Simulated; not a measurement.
# BaTiO3, a composed functional: a self-consistent calculation at fixed positions

Program: an electronic-structure code (development build), plane waves with its own PAW datasets. The cell matches entry 1542140 of the Crystallography Open Database, at 1.016 times its volume per atom.

## Input

Lengths are in Å, energies in eV and positions fractional. Keys for the starting density, mixing and convergence are left out.

```yaml
crystal:
  lattice:
    - [4.01676907, 0.0, 0.0]
    - [0.0, 4.01676907, 0.0]
    - [0.0, 0.0, 4.01676907]
  atoms:
    - { symbol: Ba, position: [0.0, 0.0, 0.0] }
    - { symbol: Ti, position: [0.5, 0.5, 0.5], spin: 1.0 }
    - { symbol: O, position: [0.0, 0.5, 0.5] }
    - { symbol: O, position: [0.5, 0.0, 0.5] }
    - { symbol: O, position: [0.5, 0.5, 0.0] }
kpoints:
  mp_grid: { grid: [3, 3, 3], shift: [0, 0, 0] }
magnetization:
  spin_polarized: true
scf:
  occupations: { method: fermi_dirac }
hamiltonian:
  pseudopotentials: { kind: paw }
  xc: { preset: r2scan0, exx: 0.163 }
basis:
  ecutwfc: 500
```

## Result

The hybrid ran on the mesh above. Its free energy and density were then corrected to a 5×5×5 mesh, by adding the change that an r2SCAN run showed between the two meshes.

- Free energy: -10182.1681 eV per cell, -2036.4336 eV per atom (its zero depends on the PAW datasets)
- Valence electrons: 40
- k-points at the start of the run: 4
- Spin: collinear, with every site's spin moment under 0.01 μB

Electrons near each atom are the smooth valence density's integral over a sphere (radii in Å: Ba 1.40, Ti 1.40, O 0.95). The spheres may overlap, only waves up to 11 Å⁻¹ are summed, and the values aren't ionic charges.

| Atom | Electrons |
|---|---|
| Ba 1 | 7.43 |
| Ti 2 | 11.50 |
| O 3 | 5.75 |
| O 4 | 5.75 |
| O 5 | 5.75 |

Long-wave Fourier components of the smooth valence density, as its integral over the cell times exp(-iG·r), in electrons:

| h k l | d, Å | Re | Im |
|---|---|---|---|
| 0 0 1 | 4.017 | -8.49 | 0.00 |
| 0 1 0 | 4.017 | -8.49 | 0.00 |
| 1 0 0 | 4.017 | -8.49 | 0.00 |
| 0 1 1 | 2.840 | 5.43 | 0.00 |
| 0 1 -1 | 2.840 | 5.43 | 0.00 |
| 1 0 1 | 2.840 | 5.43 | 0.00 |
| 1 0 -1 | 2.840 | 5.43 | 0.00 |
| 1 1 0 | 2.840 | 5.43 | 0.00 |
| 1 -1 0 | 2.840 | 5.43 | 0.00 |
| 1 1 1 | 2.319 | 7.22 | 0.00 |
| 1 1 -1 | 2.319 | 7.22 | 0.00 |
| 1 -1 1 | 2.319 | 7.22 | 0.00 |
| 1 -1 -1 | 2.319 | 7.22 | 0.00 |
| 0 0 2 | 2.008 | 14.9 | 0.00 |

This state isn't known to be the ground state. A hybrid can settle in a wrong state on a partly filled d or f shell, so these values are doubtful.
